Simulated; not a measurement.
# O8La4AuLi, a composed functional: a self-consistent calculation at fixed positions

Program: an electronic-structure code (development build), plane waves with its own PAW datasets. The cell matches entry 1510248 of the Crystallography Open Database, at 0.998 times its volume per atom.

## Input

Lengths are in Å, energies in eV and positions fractional. Keys for the starting density, mixing and convergence are left out.

```yaml
crystal:
  lattice:
    - [-5.764034, 0.0, 0.0]
    - [0.0, -5.757938, 0.0]
    - [0.0, 2.878969, 6.228672]
  atoms:
    - { symbol: O, position: [0.747, 0.7532, 0.0] }
    - { symbol: O, position: [0.253, 0.2468, 0.0] }
    - { symbol: O, position: [0.747, 0.2468, 0.0] }
    - { symbol: O, position: [0.253, 0.7532, 0.0] }
    - { symbol: La, position: [0.0, 0.14907, 0.29814] }
    - { symbol: La, position: [0.0, 0.85093, 0.70186] }
    - { symbol: La, position: [0.5, 0.35036, 0.70072] }
    - { symbol: La, position: [0.5, 0.64964, 0.29928] }
    - { symbol: Au, position: [0.5, 0.0, 0.0] }
    - { symbol: O, position: [0.7508, 0.0, 0.5] }
    - { symbol: O, position: [0.2492, 0.5, 0.5] }
    - { symbol: O, position: [0.2492, 0.0, 0.5] }
    - { symbol: O, position: [0.7508, 0.5, 0.5] }
    - { symbol: Li, position: [0.0, 0.5, 0.0] }
kpoints:
  mp_grid: { grid: [3, 4, 3], shift: [0.5, 0.5, 0.5] }
magnetization:
  spin_polarized: false
scf:
  occupations: { method: fermi_dirac }
  lower_state_search: "off"
hamiltonian:
  pseudopotentials: { kind: paw }
  xc: { exchange: b88, correlation: lda }
basis:
  ecutwfc: 420
```

## Result

- Free energy: -43480.0095 eV per cell, -3105.7150 eV per atom (its zero depends on the PAW datasets)
- Energy extrapolated to zero smearing: -43480.0095 eV per cell
- Valence electrons: 114
- k-points at the start of the run: 12
- Spin: not polarised

Electrons near each atom are the smooth valence density's integral over a sphere (radii in Å: O 0.95, La 1.40, Au 1.40, Li 1.40). The spheres may overlap, only waves up to 11 Å⁻¹ are summed, and the values aren't ionic charges.

| Atom | Electrons |
|---|---|
| O 1 | 5.69 |
| O 2 | 5.69 |
| O 3 | 5.69 |
| O 4 | 5.69 |
| La 5 | 8.29 |
| La 6 | 8.29 |
| La 7 | 8.28 |
| La 8 | 8.28 |
| Au 9 | 18.28 |
| O 10 | 5.75 |
| O 11 | 5.75 |
| O 12 | 5.75 |
| O 13 | 5.75 |
| Li 14 | 3.09 |

Long-wave Fourier components of the smooth valence density, as its integral over the cell times exp(-iG·r), in electrons:

| h k l | d, Å | Re | Im |
|---|---|---|---|
| 0 0 1 | 6.229 | 8.87 | 0.00 |
| 1 0 0 | 5.764 | -14.2 | 0.00 |
| 0 1 0 | 5.227 | 14.0 | 0.00 |
| 0 1 -1 | 5.227 | 14.0 | 0.00 |
| 1 0 1 | 4.231 | -12.7 | 0.00 |
| 1 0 -1 | 4.231 | -12.7 | 0.00 |
| 1 1 0 | 3.872 | -2.13 | 0.00 |
| 1 1 -1 | 3.872 | -2.13 | 0.00 |
| 1 -1 0 | 3.872 | -2.13 | 0.00 |
| 1 -1 1 | 3.872 | -2.13 | 0.00 |
| 0 1 1 | 3.368 | 11.0 | 0.00 |
| 0 1 -2 | 3.368 | 11.0 | 0.00 |
| 0 0 2 | 3.114 | 37.2 | 0.00 |
| 1 1 1 | 2.908 | -27.8 | 0.00 |

This state isn't known to be the ground state.
